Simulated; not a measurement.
# Si2Pt2Th, PBE: a self-consistent calculation at fixed positions

Program: an electronic-structure code (development build), plane waves with its own PAW datasets. The cell is strained, with displaced atoms. It was generated, and needn't be a real material.

## Input

Lengths are in Å, energies in eV and positions fractional. Keys for the starting density, mixing and convergence are left out.

```yaml
crystal:
  lattice:
    - [-0.012554, 4.262017, -0.008107]
    - [4.314082, -0.012554, -0.031496]
    - [2.186975, 2.134052, -4.951336]
  atoms:
    - { symbol: Si, position: [0.373973, 0.384487, 0.271564] }
    - { symbol: Si, position: [0.669705, 0.636763, 0.760261] }
    - { symbol: Pt, position: [0.742675, 0.172915, 0.51959] }
    - { symbol: Pt, position: [0.311081, 0.770594, 0.467881] }
    - { symbol: Th, position: [0.967551, 0.013245, 0.982941] }
kpoints:
  mp_grid: { grid: [5, 5, 4], shift: [0.0, 0.5, 0.5] }
magnetization:
  spin_polarized: false
scf:
  occupations: { method: fermi_dirac, width: 0.0261 }
  lower_state_search: "off"
hamiltonian:
  pseudopotentials: { kind: paw }
  xc: pbe
basis:
  ecutwfc: 420
```

## Result

- Free energy: -39555.3278 eV per cell, -7911.0656 eV per atom (its zero depends on the PAW datasets)
- Energy extrapolated to zero smearing: -39555.3253 eV per cell
- Valence electrons: 56
- k-points at the start of the run: 50
- Spin: not polarised

Electrons near each atom are the smooth valence density's integral over a sphere (radii in Å: Si 1.40, Pt 1.40, Th 1.40). The spheres may overlap, only waves up to 11 Å⁻¹ are summed, and the values aren't ionic charges.

| Atom | Electrons |
|---|---|
| Si 1 | 3.88 |
| Si 2 | 3.98 |
| Pt 3 | 17.39 |
| Pt 4 | 17.31 |
| Th 5 | 8.55 |

Long-wave Fourier components of the smooth valence density, as its integral over the cell times exp(-iG·r), in electrons:

| h k l | d, Å | Re | Im |
|---|---|---|---|
| 0 0 1 | 4.931 | -21.7 | -0.31 |
| 0 1 1 | 3.974 | -0.37 | -0.25 |
| 0 1 0 | 3.931 | 11.2 | 1.13 |
| 1 0 1 | 3.918 | 4.08 | 2.41 |
| 1 0 0 | 3.907 | -2.07 | 2.53 |
| 1 -1 0 | 3.041 | -14.7 | 8.47 |
| 1 1 1 | 3.023 | -14.7 | -0.83 |
| 0 1 2 | 2.633 | 3.29 | -0.02 |
| 1 0 2 | 2.608 | 5.35 | 0.65 |
| 1 0 -1 | 2.598 | 10.5 | -1.21 |
| 1 -1 -1 | 2.597 | 19.6 | -6.59 |
| 0 1 -1 | 2.596 | -4.88 | -1.66 |
| 1 1 2 | 2.592 | 20.8 | 2.45 |
| 1 -1 1 | 2.579 | 19.6 | -4.49 |

This state isn't known to be the ground state.
